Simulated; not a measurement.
# Sn2P2S6, a composed functional: a self-consistent calculation at fixed positions

Program: an electronic-structure code (development build), plane waves with its own PAW datasets. The cell is a known structure type with other elements put in, then strained and with its atoms displaced. It was generated, and needn't be a real material.

## Input

Lengths are in Å, energies in eV and positions fractional. Keys for the starting density, mixing and convergence are left out.

```yaml
crystal:
  lattice:
    - [5.752539, 3.608183, 0.050941]
    - [5.835436, -3.739688, 0.011855]
    - [3.927114, -0.074512, -5.567111]
  atoms:
    - { symbol: Sn, position: [0.220976, 0.774034, 0.01799] }
    - { symbol: Sn, position: [0.74798, 0.224691, 0.011468] }
    - { symbol: P, position: [0.169281, 0.17306, 0.419033] }
    - { symbol: P, position: [0.82215, 0.872558, 0.589501] }
    - { symbol: S, position: [0.770476, 0.188733, 0.523698] }
    - { symbol: S, position: [0.223479, 0.765265, 0.514374] }
    - { symbol: S, position: [0.202949, 0.192842, 0.669389] }
    - { symbol: S, position: [0.774277, 0.825156, 0.348452] }
    - { symbol: S, position: [0.319585, 0.311361, 0.066525] }
    - { symbol: S, position: [0.682008, 0.699014, 0.930959] }
kpoints:
  mp_grid: { grid: [3, 3, 3], shift: [0.0, 0.0, 0.0] }
magnetization:
  spin_polarized: false
scf:
  occupations: { method: fermi_dirac }
  lower_state_search: "off"
hamiltonian:
  pseudopotentials: { kind: paw }
  xc: { exchange: slater, correlation: lyp }
basis:
  ecutwfc: 420
```

## Result

- Free energy: -18183.7167 eV per cell, -1818.3717 eV per atom (its zero depends on the PAW datasets)
- Energy extrapolated to zero smearing: -18183.6530 eV per cell
- Valence electrons: 74
- k-points at the start of the run: 14
- Spin: not polarised

Electrons near each atom are the smooth valence density's integral over a sphere (radii in Å: Sn 1.40, P 1.39, S 1.32). The spheres may overlap, only waves up to 11 Å⁻¹ are summed, and the values aren't ionic charges.

| Atom | Electrons |
|---|---|
| Sn 1 | 12.08 |
| Sn 2 | 12.15 |
| P 3 | 5.27 |
| P 4 | 5.72 |
| S 5 | 5.53 |
| S 6 | 5.11 |
| S 7 | 5.54 |
| S 8 | 5.46 |
| S 9 | 5.43 |
| S 10 | 5.44 |

Long-wave Fourier components of the smooth valence density, as its integral over the cell times exp(-iG·r), in electrons:

| h k l | d, Å | Re | Im |
|---|---|---|---|
| 0 1 0 | 5.848 | 10.8 | -0.37 |
| 1 0 0 | 5.778 | 4.88 | 0.50 |
| 0 0 1 | 5.588 | 10.9 | -0.45 |
| 1 1 1 | 5.485 | 18.3 | -0.43 |
| 0 1 1 | 5.050 | -5.39 | 0.25 |
| 1 0 1 | 4.940 | -6.13 | 0.28 |
| 1 1 0 | 4.752 | 14.2 | 4.00 |
| 1 -1 0 | 3.673 | -6.43 | 0.99 |
| 1 0 -1 | 3.471 | -4.56 | -0.42 |
| 0 1 -1 | 3.464 | -5.51 | -0.12 |
| 1 2 1 | 3.450 | 12.3 | -1.69 |
| 1 1 2 | 3.405 | 25.4 | -2.25 |
| 2 1 1 | 3.387 | 8.32 | -0.65 |
| 0 2 1 | 3.088 | -8.54 | 1.74 |

This state isn't known to be the ground state.
